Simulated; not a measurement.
# WSr2O6Zn, a composed functional: a self-consistent calculation at fixed positions

Program: an electronic-structure code (development build), plane waves with its own PAW datasets. The cell is a known structure type with other elements put in, at an estimated volume. It was generated, and needn't be a real material.

## Input

Lengths are in Å, energies in eV and positions fractional. Keys for the starting density, mixing and convergence are left out.

```yaml
crystal:
  lattice:
    - [0.0, 3.994883, 3.994883]
    - [3.994883, 0.0, 3.994883]
    - [3.994883, 3.994883, 0.0]
  atoms:
    - { symbol: W, position: [0.0, 0.0, 0.0] }
    - { symbol: Sr, position: [0.25, 0.25, 0.25] }
    - { symbol: Sr, position: [0.75, 0.75, 0.75] }
    - { symbol: O, position: [0.75, 0.25, 0.25] }
    - { symbol: O, position: [0.25, 0.75, 0.25] }
    - { symbol: O, position: [0.25, 0.75, 0.75] }
    - { symbol: O, position: [0.75, 0.25, 0.75] }
    - { symbol: O, position: [0.25, 0.25, 0.75] }
    - { symbol: O, position: [0.75, 0.75, 0.25] }
    - { symbol: Zn, position: [0.5, 0.5, 0.5] }
kpoints:
  mp_grid: { grid: [4, 4, 4], shift: [0.0, 0.0, 0.0] }
magnetization:
  spin_polarized: false
scf:
  occupations: { method: cold, width: 0.0101 }
  lower_state_search: "off"
hamiltonian:
  pseudopotentials: { kind: paw }
  xc: { exchange: pbe, correlation: none }
basis:
  ecutwfc: 420
```

## Result

- Free energy: -23895.3977 eV per cell, -2389.5398 eV per atom (its zero depends on the PAW datasets)
- Energy extrapolated to zero smearing: -23895.3977 eV per cell
- Valence electrons: 82
- k-points at the start of the run: 8
- Spin: not polarised

Electrons near each atom are the smooth valence density's integral over a sphere (radii in Å: W 1.40, Sr 1.40, O 0.95, Zn 1.40). The spheres may overlap, only waves up to 11 Å⁻¹ are summed, and the values aren't ionic charges.

| Atom | Electrons |
|---|---|
| W 1 | 12.81 |
| Sr 2 | 8.01 |
| Sr 3 | 8.01 |
| O 4 | 5.73 |
| O 5 | 5.73 |
| O 6 | 5.73 |
| O 7 | 5.73 |
| O 8 | 5.73 |
| O 9 | 5.73 |
| Zn 10 | 12.11 |

Long-wave Fourier components of the smooth valence density, as its integral over the cell times exp(-iG·r), in electrons:

| h k l | d, Å | Re | Im |
|---|---|---|---|
| 0 0 1 | 4.613 | 0.04 | 0.00 |
| 0 1 0 | 4.613 | 0.04 | 0.00 |
| 1 0 0 | 4.613 | 0.04 | 0.00 |
| 1 1 1 | 4.613 | 0.04 | 0.00 |
| 0 1 1 | 3.995 | 16.8 | 0.00 |
| 1 0 1 | 3.995 | 16.8 | 0.00 |
| 1 1 0 | 3.995 | 16.8 | 0.00 |
| 0 1 -1 | 2.825 | 14.6 | 0.00 |
| 1 0 -1 | 2.825 | 14.6 | 0.00 |
| 1 1 2 | 2.825 | 14.6 | 0.00 |
| 1 2 1 | 2.825 | 14.6 | 0.00 |
| 1 -1 0 | 2.825 | 14.6 | 0.00 |
| 2 1 1 | 2.825 | 14.6 | 0.00 |
| 0 1 2 | 2.409 | -2.07 | 0.00 |

This state isn't known to be the ground state.
